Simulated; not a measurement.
# F4Tl2Mo2, PBE +U: a self-consistent calculation at fixed positions

Program: an electronic-structure code (development build), plane waves with its own PAW datasets. The cell is a known structure type with other elements put in, at an estimated volume. It was generated, and needn't be a real material.

## Input

Lengths are in Å, energies in eV and positions fractional. Keys for the starting density, mixing and convergence are left out.

```yaml
crystal:
  lattice:
    - [2.853281, 4.942023, 0.0]
    - [-2.853281, 4.942023, 0.0]
    - [-2.853281, 1.647338, 4.90345]
  atoms:
    - { symbol: F, position: [0.5, 0.5, 0.0] }
    - { symbol: F, position: [0.0, 0.5, 0.0] }
    - { symbol: F, position: [0.5, 0.0, 0.0] }
    - { symbol: F, position: [0.5, 0.0, 0.5] }
    - { symbol: Tl, position: [0.123, 0.754, 0.369] }
    - { symbol: Tl, position: [0.877, 0.246, 0.631] }
    - { symbol: Mo, position: [0.381, 0.238, 0.143] }
    - { symbol: Mo, position: [0.619, 0.762, 0.857] }
kpoints:
  mp_grid: { grid: [4, 5, 4], shift: [0.5, 0.5, 0.0] }
magnetization:
  spin_polarized: false
scf:
  occupations: { method: fermi_dirac }
  lower_state_search: "off"
hamiltonian:
  pseudopotentials: { kind: paw }
  xc: pbe
  hubbard:
    projectors: all-electron-ortho-atomic
    sites: [{ species: Mo, l: d, u_eff: 3.07 }]
basis:
  ecutwfc: 420
```

## Result

- Free energy: -36014.2505 eV per cell, -4501.7813 eV per atom (its zero depends on the PAW datasets)
- Energy extrapolated to zero smearing: -36014.1473 eV per cell
- Valence electrons: 82
- k-points at the start of the run: 40
- Spin: not polarised

Electrons near each atom are the smooth valence density's integral over a sphere (radii in Å: F 0.96, Tl 1.40, Mo 1.40). The spheres may overlap, only waves up to 11 Å⁻¹ are summed, and the values aren't ionic charges.

| Atom | Electrons |
|---|---|
| F 1 | 6.99 |
| F 2 | 6.99 |
| F 3 | 6.99 |
| F 4 | 7.05 |
| Tl 5 | 11.26 |
| Tl 6 | 11.26 |
| Mo 7 | 14.46 |
| Mo 8 | 14.46 |

Eigenvalues of the Hubbard occupation matrices (for one spin):

- Mo 7 4d: 0.24 0.25 0.25 0.80 0.80
- Mo 8 4d: 0.24 0.25 0.25 0.80 0.80

Long-wave Fourier components of the smooth valence density, as its integral over the cell times exp(-iG·r), in electrons:

| h k l | d, Å | Re | Im |
|---|---|---|---|
| 0 0 1 | 4.904 | 12.4 | 0.00 |
| 0 1 1 | 4.685 | -14.0 | 0.00 |
| 1 1 0 | 4.685 | -14.0 | 0.00 |
| 1 0 0 | 4.685 | -14.0 | 0.00 |
| 0 1 0 | 4.102 | 1.97 | 0.00 |
| 1 0 -1 | 4.102 | 1.97 | 0.00 |
| 1 1 1 | 4.102 | 1.96 | 0.00 |
| 0 1 2 | 2.950 | -28.6 | 0.00 |
| 1 1 -1 | 2.950 | -28.6 | 0.00 |
| 1 0 1 | 2.950 | -28.6 | 0.00 |
| 1 2 1 | 2.853 | 27.6 | 0.00 |
| 1 -1 -1 | 2.853 | 27.6 | 0.00 |
| 2 1 0 | 2.853 | 27.6 | 0.00 |
| 1 0 -2 | 2.528 | -7.41 | 0.00 |

This state isn't known to be the ground state.
